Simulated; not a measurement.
# SrTiO6C2, PBE: a self-consistent calculation at fixed positions

Program: an electronic-structure code (development build), plane waves with its own PAW datasets. The cell is a known structure type with other elements put in, at an estimated volume. It was generated, and needn't be a real material.

## Input

Lengths are in Å, energies in eV and positions fractional. Keys for the starting density, mixing and convergence are left out.

```yaml
crystal:
  lattice:
    - [4.9495781, 0.0, 0.0]
    - [-2.47478855, 4.28646268, 0.0]
    - [0.0, -2.85763911, 5.50937995]
  atoms:
    - { symbol: Sr, position: [0.5, 0.0, 0.5] }
    - { symbol: Ti, position: [0.0, 0.0, 0.0], spin: 1.0 }
    - { symbol: O, position: [0.1113, 0.22256, 0.77289] }
    - { symbol: O, position: [0.55033, 0.66163, 0.77289] }
    - { symbol: O, position: [0.11126, 0.66159, 0.77289] }
    - { symbol: O, position: [0.44967, 0.33841, 0.22711] }
    - { symbol: O, position: [0.88874, 0.77744, 0.22711] }
    - { symbol: O, position: [0.8887, 0.33837, 0.22711] }
    - { symbol: C, position: [0.26075, 0.5215, 0.78225] }
    - { symbol: C, position: [0.73925, 0.4785, 0.21775] }
kpoints:
  mp_grid: { grid: [4, 5, 3], shift: [0.5, 0.0, 0.0] }
magnetization:
  spin_polarized: true
scf:
  occupations: { method: fermi_dirac, width: 0.0167 }
hamiltonian:
  pseudopotentials: { kind: paw }
  xc: pbe
basis:
  ecutwfc: 420
```

## Result

- Free energy: -9953.8938 eV per cell, -995.3894 eV per atom (its zero depends on the PAW datasets)
- Energy extrapolated to zero smearing: -9953.8918 eV per cell
- Valence electrons: 66
- k-points at the start of the run: 30
- Spin: collinear
- Total spin moment of the cell: about 2.0 μB

Electrons near each atom are the smooth valence density's integral over a sphere (radii in Å: Sr 1.40, Ti 1.40, O 0.95, C 1.06). The spheres may overlap, only waves up to 11 Å⁻¹ are summed, and the values aren't ionic charges. The spin moments are the program's own, from other spheres that don't overlap.

| Atom | Electrons | Spin moment, μB |
|---|---|---|
| Sr 1 | 7.93 | 0.02 |
| Ti 2 | 11.59 | 1.12 |
| O 3 | 6.05 | 0.00 |
| O 4 | 6.05 | 0.00 |
| O 5 | 6.05 | 0.00 |
| O 6 | 6.05 | 0.00 |
| O 7 | 6.05 | 0.00 |
| O 8 | 6.05 | 0.00 |
| C 9 | 6.38 | 0.04 |
| C 10 | 6.38 | 0.04 |

Long-wave Fourier components of the smooth valence density, as its integral over the cell times exp(-iG·r), in electrons:

| h k l | d, Å | Re | Im |
|---|---|---|---|
| 0 0 1 | 5.509 | 8.63 | 0.00 |
| 0 1 -1 | 4.149 | 8.44 | 0.00 |
| 1 0 0 | 4.149 | 8.45 | 0.00 |
| 1 -1 0 | 4.149 | 8.45 | 0.00 |
| 1 -1 1 | 3.805 | 0.53 | 0.00 |
| 0 1 0 | 3.805 | 0.56 | 0.00 |
| 1 0 -1 | 3.805 | 0.55 | 0.00 |
| 0 1 -2 | 2.975 | 25.1 | 0.00 |
| 1 0 1 | 2.975 | 25.1 | 0.00 |
| 1 -1 -1 | 2.975 | 25.1 | 0.00 |
| 0 0 2 | 2.755 | -16.8 | 0.00 |
| 0 1 1 | 2.618 | -5.21 | 0.00 |
| 1 0 -2 | 2.618 | -5.23 | 0.00 |
| 1 -1 2 | 2.618 | -5.27 | 0.00 |

This state isn't known to be the ground state.
